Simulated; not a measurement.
# Hf6Pd3CuZr2Sb3, PBE: a self-consistent calculation at fixed positions

Program: an electronic-structure code (development build), plane waves with its own PAW datasets. The cell is a stack of two films. It was generated, and needn't be a real material.

## Input

Lengths are in Å, energies in eV and positions fractional. Keys for the starting density, mixing and convergence are left out.

```yaml
crystal:
  lattice:
    - [3.479901, -0.019721, -0.021912]
    - [-0.019721, 3.498292, -0.012786]
    - [-0.15505, -0.090474, 24.650121]
  atoms:
    - { symbol: Hf, position: [0.136049, 0.111285, 0.080926] }
    - { symbol: Hf, position: [0.663121, 0.576261, 0.262283] }
    - { symbol: Hf, position: [0.198941, 0.047429, 0.436069] }
    - { symbol: Hf, position: [0.639963, 0.573996, 0.151963] }
    - { symbol: Hf, position: [0.204912, 0.124371, 0.329023] }
    - { symbol: Hf, position: [0.701315, 0.564253, 0.509762] }
    - { symbol: Pd, position: [0.641091, 0.597203, 0.025682] }
    - { symbol: Pd, position: [0.15294, 0.120258, 0.219027] }
    - { symbol: Pd, position: [0.654161, 0.622568, 0.386371] }
    - { symbol: Cu, position: [0.085313, 0.426788, 0.769723] }
    - { symbol: Zr, position: [0.099166, 0.912578, 0.65663] }
    - { symbol: Zr, position: [0.576664, 0.420702, 0.879872] }
    - { symbol: Sb, position: [0.63932, 0.878456, 0.769381] }
    - { symbol: Sb, position: [0.133232, 0.876584, 0.932427] }
    - { symbol: Sb, position: [0.588804, 0.396546, 0.604541] }
kpoints:
  mp_grid: { grid: [5, 5, 1], shift: [0.5, 0.0, 0.0] }
magnetization:
  spin_polarized: false
scf:
  occupations: { method: fermi_dirac }
  lower_state_search: "off"
hamiltonian:
  pseudopotentials: { kind: paw }
  xc: pbe
basis:
  ecutwfc: 420
```

## Result

- Free energy: -149692.2986 eV per cell, -9979.4866 eV per atom (its zero depends on the PAW datasets)
- Energy extrapolated to zero smearing: -149692.0876 eV per cell
- Valence electrons: 298
- k-points at the start of the run: 13
- Spin: not polarised

Electrons near each atom are the smooth valence density's integral over a sphere (radii in Å: Hf 1.40, Pd 1.40, Cu 1.40, Zr 1.40, Sb 1.40). The spheres may overlap, only waves up to 11 Å⁻¹ are summed, and the values aren't ionic charges.

| Atom | Electrons |
|---|---|
| Hf 1 | 23.98 |
| Hf 2 | 24.36 |
| Hf 3 | 24.26 |
| Hf 4 | 24.08 |
| Hf 5 | 24.31 |
| Hf 6 | 24.09 |
| Pd 7 | 17.28 |
| Pd 8 | 17.66 |
| Pd 9 | 17.66 |
| Cu 10 | 19.00 |
| Zr 11 | 10.13 |
| Zr 12 | 10.19 |
| Sb 13 | 13.43 |
| Sb 14 | 13.42 |
| Sb 15 | 13.66 |

Long-wave Fourier components of the smooth valence density, as its integral over the cell times exp(-iG·r), in electrons:

| h k l | d, Å | Re | Im |
|---|---|---|---|
| 0 0 1 | 24.648 | -10.8 | -56.0 |
| 0 0 2 | 12.324 | -11.0 | 5.75 |
| 0 0 3 | 8.216 | -8.84 | -25.3 |
| 0 0 4 | 6.162 | 12.1 | -10.6 |
| 0 0 5 | 4.930 | -0.28 | -1.81 |
| 0 0 6 | 4.108 | -31.8 | 18.2 |
| 0 0 7 | 3.521 | -36.5 | -23.2 |
| 0 1 0 | 3.498 | -23.4 | 2.36 |
| 1 0 0 | 3.479 | -7.49 | 5.22 |
| 0 1 -1 | 3.467 | 7.31 | 8.97 |
| 0 1 1 | 3.460 | -5.16 | -2.46 |
| 1 0 -1 | 3.451 | 10.9 | -14.7 |
| 1 0 1 | 3.439 | 3.75 | 5.40 |
| 0 1 -2 | 3.372 | 6.40 | -7.19 |

This state isn't known to be the ground state.
